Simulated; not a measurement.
# Ni2Si6Y2, a composed functional: a self-consistent calculation at fixed positions

Program: an electronic-structure code (development build), plane waves with its own PAW datasets. The cell matches entry 1533266 of the Crystallography Open Database, at 1.041 times its volume per atom.

## Input

Lengths are in Å, energies in eV and positions fractional. Keys for the starting density, mixing and convergence are left out.

```yaml
crystal:
  lattice:
    - [-4.064552, 0.0, 0.0]
    - [0.0, -4.000695, 0.0]
    - [0.0, 2.000348, 10.621557]
  atoms:
    - { symbol: Ni, position: [0.5, 0.6141, 0.2282] }
    - { symbol: Si, position: [0.0, 0.5621, 0.1242] }
    - { symbol: "Y", position: [0.0, 0.1664, 0.3328] }
    - { symbol: Si, position: [0.5, 0.0585, 0.117] }
    - { symbol: Si, position: [0.5, 0.2855, 0.571] }
    - { symbol: Ni, position: [0.5, 0.3935, 0.787] }
    - { symbol: Si, position: [0.5, 0.724, 0.448] }
    - { symbol: "Y", position: [0.0, 0.8275, 0.655] }
    - { symbol: Si, position: [0.0, 0.4457, 0.8914] }
    - { symbol: Si, position: [0.5, 0.9398, 0.8796] }
kpoints:
  mp_grid: { grid: [3, 4, 1], shift: [0, 0, 0] }
magnetization:
  spin_polarized: false
scf:
  occupations: { method: fermi_dirac, width: 0.0626 }
hamiltonian:
  pseudopotentials: { kind: paw }
  xc:
    exchange: pbe
    correlation: pbe
    exx: { coeff: 0.428, omega: 0.23 }
basis:
  ecutwfc: 420
```

## Result

The hybrid ran on the mesh above. Its free energy and density were then corrected to a 5×5×2 mesh, by adding the change that a PBE run showed between the two meshes.

- Free energy: -23205.1475 eV per cell, -2320.5148 eV per atom (its zero depends on the PAW datasets)
- Valence electrons: 82
- k-points at the start of the run: 6
- Spin: not polarised

Electrons near each atom are the smooth valence density's integral over a sphere (radii in Å: Ni 1.38, Si 1.40, Y 1.40). The spheres may overlap, only waves up to 11 Å⁻¹ are summed, and the values aren't ionic charges.

| Atom | Electrons |
|---|---|
| Ni 1 | 18.28 |
| Si 2 | 3.39 |
| Y 3 | 8.84 |
| Si 4 | 3.31 |
| Si 5 | 3.57 |
| Ni 6 | 18.37 |
| Si 7 | 3.55 |
| Y 8 | 8.87 |
| Si 9 | 3.31 |
| Si 10 | 3.44 |

Long-wave Fourier components of the smooth valence density, as the integral over the cell of the density times exp(-iG·r), in electrons:

| h k l | d, Å | Re | Im |
|---|---|---|---|
| 0 0 1 | 10.622 | -0.37 | -0.53 |
| 0 0 2 | 5.311 | -32.9 | 1.82 |
| 1 0 0 | 4.065 | -20.9 | 0.00 |
| 0 1 0 | 3.932 | -17.7 | 0.82 |
| 0 1 -1 | 3.932 | -17.7 | -0.82 |
| 1 0 1 | 3.796 | -9.21 | -0.38 |
| 1 0 -1 | 3.796 | -9.21 | 0.38 |
| 0 0 3 | 3.541 | -8.06 | 4.11 |
| 0 1 1 | 3.483 | 3.77 | -1.77 |
| 0 1 -2 | 3.483 | 3.78 | 1.78 |
| 1 0 2 | 3.228 | 19.7 | -2.77 |
| 1 0 -2 | 3.228 | 19.7 | 2.77 |
| 0 1 2 | 2.913 | 29.4 | -2.32 |
| 0 1 -3 | 2.913 | 29.5 | 2.32 |

This state isn't known to be the ground state. Spin polarisation was switched off, and a magnetic state may lie much lower.
